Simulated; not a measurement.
# Ta2Er2O8, a composed functional: a self-consistent calculation at fixed positions

Program: an electronic-structure code (development build), plane waves with its own PAW datasets. The cell is strained, with displaced atoms. It was generated, and needn't be a real material.

## Input

Lengths are in Å, energies in eV and positions fractional. Keys for the starting density, mixing and convergence are left out.

```yaml
crystal:
  lattice:
    - [5.30597, 0.019884, 0.010142]
    - [0.020459, 5.540978, -0.054591]
    - [-0.564376, -0.05301, 5.211889]
  atoms:
    - { symbol: Ta, position: [0.250219, 0.309415, 0.003197] }
    - { symbol: Ta, position: [0.749855, 0.688097, 0.005288] }
    - { symbol: Er, position: [0.242304, 0.762005, 0.492979] }
    - { symbol: Er, position: [0.739732, 0.230016, 0.499836] }
    - { symbol: O, position: [0.505768, 0.435424, 0.278638] }
    - { symbol: O, position: [0.006357, 0.425631, 0.721509] }
    - { symbol: O, position: [0.505217, 0.55748, 0.720424] }
    - { symbol: O, position: [0.998398, 0.561446, 0.270366] }
    - { symbol: O, position: [0.103991, 0.090193, 0.25437] }
    - { symbol: O, position: [0.420318, 0.087449, 0.759921] }
    - { symbol: O, position: [0.904993, 0.923527, 0.747258] }
    - { symbol: O, position: [0.598719, 0.917623, 0.26612] }
kpoints:
  mp_grid: { grid: [4, 3, 4], shift: [0.0, 0.0, 0.0] }
magnetization:
  spin_polarized: false
scf:
  occupations: { method: fermi_dirac, width: 0.1403 }
  lower_state_search: "off"
hamiltonian:
  pseudopotentials: { kind: paw }
  xc: { exchange: { b88: 0.17, rpbe: 0.83 }, correlation: pbe }
basis:
  ecutwfc: 420
```

## Result

- Free energy: -48663.9775 eV per cell, -4055.3315 eV per atom (its zero depends on the PAW datasets)
- Energy extrapolated to zero smearing: -48663.0311 eV per cell
- Valence electrons: 118
- k-points at the start of the run: 26
- Spin: not polarised

Electrons near each atom are the smooth valence density's integral over a sphere (radii in Å: Ta 1.40, Er 1.40, O 0.95). The spheres may overlap, only waves up to 11 Å⁻¹ are summed, and the values aren't ionic charges.

| Atom | Electrons |
|---|---|
| Ta 1 | 11.35 |
| Ta 2 | 11.23 |
| Er 3 | 20.25 |
| Er 4 | 20.37 |
| O 5 | 5.80 |
| O 6 | 5.78 |
| O 7 | 5.76 |
| O 8 | 5.82 |
| O 9 | 5.65 |
| O 10 | 5.65 |
| O 11 | 5.62 |
| O 12 | 5.66 |

Long-wave Fourier components of the smooth valence density, as its integral over the cell times exp(-iG·r), in electrons:

| h k l | d, Å | Re | Im |
|---|---|---|---|
| 0 1 0 | 5.540 | -4.71 | -1.21 |
| 1 0 0 | 5.276 | -0.72 | 0.51 |
| 0 0 1 | 5.212 | -21.8 | -1.35 |
| 1 0 -1 | 3.921 | 1.43 | -0.24 |
| 0 1 -1 | 3.834 | -7.76 | -0.71 |
| 1 1 0 | 3.831 | 11.8 | 2.68 |
| 1 -1 0 | 3.811 | -12.1 | -0.83 |
| 0 1 1 | 3.760 | -5.07 | 0.02 |
| 1 0 1 | 3.526 | -0.40 | -0.68 |
| 1 1 -1 | 3.229 | -41.7 | -2.69 |
| 1 -1 -1 | 3.173 | 42.3 | -0.35 |
| 1 -1 1 | 2.988 | 39.9 | 0.43 |
| 1 1 1 | 2.962 | -41.5 | -1.95 |
| 0 2 0 | 2.770 | -15.2 | -1.25 |

This state isn't known to be the ground state.
